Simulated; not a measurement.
# La4Ru8Si7Ge, a composed functional: a self-consistent calculation at fixed positions

Program: an electronic-structure code (development build), plane waves with its own PAW datasets. The cell is a crystal's, with a point defect. It was generated, and needn't be a real material.

## Input

Lengths are in Å, energies in eV and positions fractional. Keys for the starting density, mixing and convergence are left out.

```yaml
crystal:
  lattice:
    - [2.002157, 6.25883, 4.841563]
    - [6.107882, -2.130938, 4.855375]
    - [2.086964, 2.122636, -4.923781]
  atoms:
    - { symbol: La, position: [0.987971, 0.008148, 0.994313], spin: 0.0 }
    - { symbol: La, position: [0.996324, 0.498484, 0.480023], spin: 0.0 }
    - { symbol: La, position: [0.502597, 0.249878, 0.750472], spin: 0.0 }
    - { symbol: La, position: [0.495856, 0.761409, 0.242458], spin: 0.0 }
    - { symbol: Ru, position: [0.378538, 0.441203, 0.317766], spin: 2.0 }
    - { symbol: Ru, position: [0.384941, 0.935483, 0.815037], spin: 2.0 }
    - { symbol: Ru, position: [0.875136, 0.199473, 0.581819], spin: 2.0 }
    - { symbol: Ru, position: [0.877622, 0.678942, 0.057147], spin: 2.0 }
    - { symbol: Ru, position: [0.131166, 0.308974, 0.934289], spin: 2.0 }
    - { symbol: Ru, position: [0.122103, 0.818004, 0.429682], spin: 2.0 }
    - { symbol: Ru, position: [0.630462, 0.058633, 0.184961], spin: 2.0 }
    - { symbol: Ru, position: [0.62497, 0.560249, 0.686691], spin: 2.0 }
    - { symbol: Si, position: [0.185225, 0.093857, 0.5339], spin: 0.0 }
    - { symbol: Si, position: [0.177036, 0.591329, 0.0287], spin: 0.0 }
    - { symbol: Si, position: [0.696562, 0.343982, 0.276438], spin: 0.0 }
    - { symbol: Ge, position: [0.675813, 0.841151, 0.785653], spin: 0.0 }
    - { symbol: Si, position: [0.315943, 0.153366, 0.212003], spin: 0.0 }
    - { symbol: Si, position: [0.31626, 0.657048, 0.710643], spin: 0.0 }
    - { symbol: Si, position: [0.806675, 0.40687, 0.956077], spin: 0.0 }
    - { symbol: Si, position: [0.819291, 0.897819, 0.456144], spin: 0.0 }
kpoints:
  mp_grid: { grid: [3, 3, 4], shift: [0.5, 0.0, 0.0] }
magnetization:
  spin_polarized: true
scf:
  occupations: { method: fermi_dirac }
hamiltonian:
  pseudopotentials: { kind: paw }
  xc: { exchange: r2scan, correlation: pbe }
basis:
  ecutwfc: 500
```

## Result

- Free energy: -80968.9190 eV per cell, -4048.4459 eV per atom (its zero depends on the PAW datasets)
- Energy extrapolated to zero smearing: -80968.7638 eV per cell
- Valence electrons: 214
- k-points at the start of the run: 19
- Spin: collinear, with every site's spin moment under 0.01 μB

Electrons near each atom are the smooth valence density's integral over a sphere (radii in Å: La 1.40, Ru 1.40, Si 1.40, Ge 1.40). The spheres may overlap, only waves up to 11 Å⁻¹ are summed, and the values aren't ionic charges.

| Atom | Electrons |
|---|---|
| La 1 | 8.28 |
| La 2 | 8.29 |
| La 3 | 8.29 |
| La 4 | 8.30 |
| Ru 5 | 15.43 |
| Ru 6 | 15.59 |
| Ru 7 | 15.53 |
| Ru 8 | 15.58 |
| Ru 9 | 15.52 |
| Ru 10 | 15.50 |
| Ru 11 | 15.49 |
| Ru 12 | 15.57 |
| Si 13 | 4.02 |
| Si 14 | 4.04 |
| Si 15 | 3.93 |
| Ge 16 | 13.88 |
| Si 17 | 3.99 |
| Si 18 | 3.99 |
| Si 19 | 4.25 |
| Si 20 | 3.98 |

Long-wave Fourier components of the smooth valence density, as its integral over the cell times exp(-iG·r), in electrons:

| h k l | d, Å | Re | Im |
|---|---|---|---|
| 1 0 0 | 7.676 | -4.87 | 10.5 |
| 0 1 0 | 7.228 | 4.65 | 7.36 |
| 1 1 0 | 6.354 | -10.4 | -0.83 |
| 0 0 1 | 5.415 | 3.69 | 10.3 |
| 0 1 -1 | 5.179 | 7.65 | -3.13 |
| 1 1 -1 | 4.894 | -78.6 | 9.32 |
| 1 -1 0 | 4.590 | 3.27 | 8.72 |
| 1 0 -1 | 4.476 | 8.59 | 7.74 |
| 1 0 1 | 4.375 | -10.5 | -2.13 |
| 2 1 0 | 3.942 | 4.14 | -7.72 |
| 1 -1 1 | 3.870 | 3.00 | 8.43 |
| 2 0 0 | 3.838 | 8.25 | -6.15 |
| 0 1 1 | 3.802 | 9.47 | 6.30 |
| 1 2 0 | 3.757 | 4.54 | -7.78 |

This state isn't known to be the ground state.
